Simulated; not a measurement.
# Tb4Se3N2, PBE: a self-consistent calculation at fixed positions

Program: an electronic-structure code (development build), plane waves with its own PAW datasets. The cell is strained, with displaced atoms. It was generated, and needn't be a real material.

## Input

Lengths are in Å, energies in eV and positions fractional. Keys for the starting density, mixing and convergence are left out.

```yaml
crystal:
  lattice:
    - [-0.073345, 3.918562, 0.010078]
    - [6.892381, -2.083311, -0.157237]
    - [0.177121, 1.938528, -7.963256]
  atoms:
    - { symbol: Tb, position: [0.107081, 0.872446, 0.637571] }
    - { symbol: Tb, position: [0.881218, 0.141506, 0.354006] }
    - { symbol: Se, position: [0.991309, 0.993982, 0.998858] }
    - { symbol: "N", position: [0.29058, 0.931852, 0.364162] }
    - { symbol: "N", position: [0.704704, 0.061673, 0.640435] }
    - { symbol: Se, position: [0.393747, 0.558869, 0.768484] }
    - { symbol: Se, position: [0.599804, 0.437183, 0.22833] }
    - { symbol: Tb, position: [0.28848, 0.727957, 0.15074] }
    - { symbol: Tb, position: [0.697126, 0.265093, 0.852989] }
kpoints:
  mp_grid: { grid: [5, 3, 3], shift: [0.0, 0.0, 0.5] }
magnetization:
  spin_polarized: false
scf:
  occupations: { method: fermi_dirac }
  lower_state_search: "off"
hamiltonian:
  pseudopotentials: { kind: paw }
  xc: pbe
basis:
  ecutwfc: 420
```

## Result

- Free energy: -56944.4564 eV per cell, -6327.1618 eV per atom (its zero depends on the PAW datasets)
- Energy extrapolated to zero smearing: -56942.9291 eV per cell
- Valence electrons: 134
- k-points at the start of the run: 23
- Spin: not polarised

Electrons near each atom are the smooth valence density's integral over a sphere (radii in Å: Tb 1.40, Se 1.40, N 1.02). The spheres may overlap, only waves up to 11 Å⁻¹ are summed, and the values aren't ionic charges.

| Atom | Electrons |
|---|---|
| Tb 1 | 16.97 |
| Tb 2 | 16.89 |
| Se 3 | 15.15 |
| N 4 | 4.78 |
| N 5 | 4.77 |
| Se 6 | 15.07 |
| Se 7 | 15.11 |
| Tb 8 | 16.89 |
| Tb 9 | 16.88 |

Long-wave Fourier components of the smooth valence density, as its integral over the cell times exp(-iG·r), in electrons:

| h k l | d, Å | Re | Im |
|---|---|---|---|
| 0 0 1 | 7.962 | 11.4 | -0.56 |
| 0 1 0 | 6.846 | 14.5 | -0.66 |
| 0 1 1 | 5.321 | -10.8 | 1.07 |
| 0 1 -1 | 5.070 | -9.03 | -1.09 |
| 0 0 2 | 3.981 | -27.4 | -0.39 |
| 1 -1 0 | 3.713 | -4.16 | -0.20 |
| 1 -1 1 | 3.684 | 5.56 | 2.09 |
| 1 0 1 | 3.639 | -4.17 | 0.34 |
| 1 0 0 | 3.624 | 3.01 | 0.64 |
| 0 1 2 | 3.517 | 67.9 | 1.41 |
| 0 2 0 | 3.423 | 6.55 | 0.72 |
| 0 1 -2 | 3.370 | -7.98 | 1.28 |
| 0 2 1 | 3.202 | -5.74 | 2.03 |
| 1 -1 -1 | 3.117 | -0.53 | -1.62 |

This state isn't known to be the ground state.
